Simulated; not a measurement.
# Sr3TeIn4As4, r2SCAN: a self-consistent calculation at fixed positions

Program: an electronic-structure code (development build), plane waves with its own PAW datasets. The cell is a stack of two films. It was generated, and needn't be a real material.

## Input

Lengths are in Å, energies in eV and positions fractional. Keys for the starting density, mixing and convergence are left out.

```yaml
crystal:
  lattice:
    - [4.432165, -0.079575, -0.07655]
    - [2.284995, -3.862518, -0.10258]
    - [-0.366872, 0.355862, 21.267138]
  atoms:
    - { symbol: Sr, position: [0.86453, 0.620854, 0.133888] }
    - { symbol: Te, position: [0.304961, 0.976518, 0.033711] }
    - { symbol: In, position: [0.466185, 0.942222, 0.532425] }
    - { symbol: In, position: [0.731674, 0.345175, 0.932338] }
    - { symbol: In, position: [0.439497, 0.084351, 0.668515] }
    - { symbol: In, position: [0.773128, 0.309881, 0.260925] }
    - { symbol: Sr, position: [0.12107, 0.625392, 0.397454] }
    - { symbol: Sr, position: [0.173081, 0.647785, 0.78695] }
    - { symbol: As, position: [0.476596, 0.957315, 0.860627] }
    - { symbol: As, position: [0.724557, 0.299771, 0.48193] }
    - { symbol: As, position: [0.443581, 0.948453, 0.307154] }
    - { symbol: As, position: [0.939608, 0.202086, 0.706967] }
kpoints:
  mp_grid: { grid: [5, 5, 1], shift: [0.0, 0.0, 0.5] }
magnetization:
  spin_polarized: false
scf:
  occupations: { method: fermi_dirac }
  lower_state_search: "off"
hamiltonian:
  pseudopotentials: { kind: paw }
  xc: r2scan
basis:
  ecutwfc: 500
```

## Result

- Free energy: -59571.9513 eV per cell, -4964.3293 eV per atom (its zero depends on the PAW datasets)
- Energy extrapolated to zero smearing: -59571.9067 eV per cell
- Valence electrons: 158
- k-points at the start of the run: 13
- Spin: not polarised

Electrons near each atom are the smooth valence density's integral over a sphere (radii in Å: Sr 1.40, Te 1.40, In 1.40, As 1.40). The spheres may overlap, only waves up to 11 Å⁻¹ are summed, and the values aren't ionic charges.

| Atom | Electrons |
|---|---|
| Sr 1 | 8.00 |
| Te 2 | 14.18 |
| In 3 | 11.41 |
| In 4 | 11.22 |
| In 5 | 11.72 |
| In 6 | 11.49 |
| Sr 7 | 8.06 |
| Sr 8 | 8.15 |
| As 9 | 14.06 |
| As 10 | 14.15 |
| As 11 | 14.14 |
| As 12 | 14.50 |

Long-wave Fourier components of the smooth valence density, as its integral over the cell times exp(-iG·r), in electrons:

| h k l | d, Å | Re | Im |
|---|---|---|---|
| 0 0 1 | 21.249 | -6.09 | 9.45 |
| 0 0 2 | 10.624 | -3.78 | 12.7 |
| 0 0 3 | 7.083 | 7.31 | 0.22 |
| 0 0 4 | 5.312 | 18.5 | -1.40 |
| 0 0 5 | 4.250 | -41.1 | -15.4 |
| 1 1 0 | 3.891 | -7.16 | -35.9 |
| 1 1 -1 | 3.859 | -1.84 | -9.79 |
| 0 1 0 | 3.819 | 29.4 | -18.1 |
| 1 1 1 | 3.796 | -5.90 | -10.7 |
| 0 1 -1 | 3.781 | -9.52 | -1.90 |
| 1 0 0 | 3.774 | -23.2 | 7.26 |
| 0 1 1 | 3.738 | 9.70 | 21.0 |
| 1 0 -1 | 3.724 | -3.61 | -6.04 |
| 1 1 -2 | 3.709 | 9.95 | -11.5 |

This state isn't known to be the ground state.
